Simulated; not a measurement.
# LiSiC4N4, r2SCAN: a self-consistent calculation at fixed positions

Program: an electronic-structure code (development build), plane waves with its own PAW datasets. The cell is a known structure type with other elements put in, at an estimated volume. It was generated, and needn't be a real material.

## Input

Lengths are in Å, energies in eV and positions fractional. Keys for the starting density, mixing and convergence are left out.

```yaml
crystal:
  lattice:
    - [5.710595, 0.0, 0.0]
    - [0.0, 5.710595, 0.0]
    - [0.0, 0.0, 5.710595]
  atoms:
    - { symbol: Li, position: [0.5, 0.5, 0.5] }
    - { symbol: Si, position: [0.0, 0.0, 0.0] }
    - { symbol: C, position: [0.83314, 0.16686, 0.16686] }
    - { symbol: C, position: [0.16686, 0.16686, 0.83314] }
    - { symbol: C, position: [0.16686, 0.83314, 0.16686] }
    - { symbol: C, position: [0.83314, 0.83314, 0.83314] }
    - { symbol: "N", position: [0.7129, 0.2871, 0.2871] }
    - { symbol: "N", position: [0.2871, 0.2871, 0.7129] }
    - { symbol: "N", position: [0.2871, 0.7129, 0.2871] }
    - { symbol: "N", position: [0.7129, 0.7129, 0.7129] }
kpoints:
  mp_grid: { grid: [3, 3, 3], shift: [0.0, 0.0, 0.0] }
magnetization:
  spin_polarized: false
scf:
  occupations: { method: tetrahedron }
  lower_state_search: "off"
hamiltonian:
  pseudopotentials: { kind: paw }
  xc: r2scan
basis:
  ecutwfc: 500
```

## Result

- Free energy: -3385.1610 eV per cell, -338.5161 eV per atom (its zero depends on the PAW datasets)
- Valence electrons: 43
- k-points at the start of the run: 4
- Spin: not polarised

Electrons near each atom are the smooth valence density's integral over a sphere (radii in Å: Li 1.40, Si 1.40, C 1.06, N 1.02). The spheres may overlap, only waves up to 11 Å⁻¹ are summed, and the values aren't ionic charges.

| Atom | Electrons |
|---|---|
| Li 1 | 2.98 |
| Si 2 | 6.12 |
| C 3 | 4.80 |
| C 4 | 4.80 |
| C 5 | 4.80 |
| C 6 | 4.80 |
| N 7 | 5.18 |
| N 8 | 5.18 |
| N 9 | 5.18 |
| N 10 | 5.18 |

Long-wave Fourier components of the smooth valence density, as its integral over the cell times exp(-iG·r), in electrons:

| h k l | d, Å | Re | Im |
|---|---|---|---|
| 0 0 1 | 5.711 | 2.78 | 0.00 |
| 0 1 0 | 5.711 | 2.78 | 0.00 |
| 1 0 0 | 5.711 | 2.78 | 0.00 |
| 0 1 1 | 4.038 | 7.81 | 0.00 |
| 0 1 -1 | 4.038 | 7.81 | 0.00 |
| 1 0 1 | 4.038 | 7.81 | 0.00 |
| 1 0 -1 | 4.038 | 7.81 | 0.00 |
| 1 1 0 | 4.038 | 7.81 | 0.00 |
| 1 -1 0 | 4.038 | 7.81 | 0.00 |
| 1 1 1 | 3.297 | 0.53 | -19.7 |
| 1 1 -1 | 3.297 | 0.53 | 19.7 |
| 1 -1 1 | 3.297 | 0.53 | 19.7 |
| 1 -1 -1 | 3.297 | 0.53 | -19.7 |
| 0 0 2 | 2.855 | -12.9 | 0.00 |

This state isn't known to be the ground state.
